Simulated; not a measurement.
# MgSnNi2, PBE: a self-consistent calculation at fixed positions

Program: an electronic-structure code (development build), plane waves with its own PAW datasets. The cell is strained, with displaced atoms. It was generated, and needn't be a real material.

## Input

Lengths are in Å, energies in eV and positions fractional. Keys for the starting density, mixing and convergence are left out.

```yaml
crystal:
  lattice:
    - [0.040408, 3.033605, 3.059975]
    - [3.070352, 0.017563, 3.08282]
    - [3.116606, 3.102704, -0.028691]
  atoms:
    - { symbol: Mg, position: [0.524425, 0.572889, 0.448452] }
    - { symbol: Sn, position: [0.975347, 0.950162, 0.018019] }
    - { symbol: Ni, position: [0.271072, 0.303616, 0.225864] }
    - { symbol: Ni, position: [0.790188, 0.712297, 0.775672] }
kpoints:
  mp_grid: { grid: [5, 5, 5], shift: [0.0, 0.5, 0.5] }
magnetization:
  spin_polarized: false
scf:
  occupations: { method: fermi_dirac }
  lower_state_search: "off"
hamiltonian:
  pseudopotentials: { kind: paw }
  xc: pbe
basis:
  ecutwfc: 420
```

## Result

- Free energy: -19627.3341 eV per cell, -4906.8335 eV per atom (its zero depends on the PAW datasets)
- Energy extrapolated to zero smearing: -19627.3037 eV per cell
- Valence electrons: 60
- k-points at the start of the run: 63
- Spin: not polarised

Electrons near each atom are the smooth valence density's integral over a sphere (radii in Å: Mg 1.40, Sn 1.40, Ni 1.38). The spheres may overlap, only waves up to 11 Å⁻¹ are summed, and the values aren't ionic charges.

| Atom | Electrons |
|---|---|
| Mg 1 | 9.41 |
| Sn 2 | 12.64 |
| Ni 3 | 17.83 |
| Ni 4 | 17.77 |

Long-wave Fourier components of the smooth valence density, as its integral over the cell times exp(-iG·r), in electrons:

| h k l | d, Å | Re | Im |
|---|---|---|---|
| 0 0 1 | 3.604 | 6.68 | -3.55 |
| 1 1 1 | 3.559 | 3.39 | 4.90 |
| 0 1 0 | 3.532 | -6.35 | 6.67 |
| 1 0 0 | 3.497 | 3.30 | 2.24 |
| 1 1 0 | 3.085 | -12.8 | 6.15 |
| 0 1 1 | 3.072 | -12.1 | 2.22 |
| 1 0 1 | 3.058 | -11.0 | 6.88 |
| 1 1 2 | 2.199 | 33.5 | -4.00 |
| 0 1 -1 | 2.190 | 29.9 | -2.78 |
| 1 0 -1 | 2.179 | 32.8 | -5.39 |
| 1 2 1 | 2.175 | 29.0 | -6.68 |
| 2 1 1 | 2.154 | 30.5 | -9.24 |
| 1 -1 0 | 2.138 | 31.8 | -2.04 |
| 1 1 -1 | 1.873 | -6.53 | 8.81 |

This state isn't known to be the ground state.
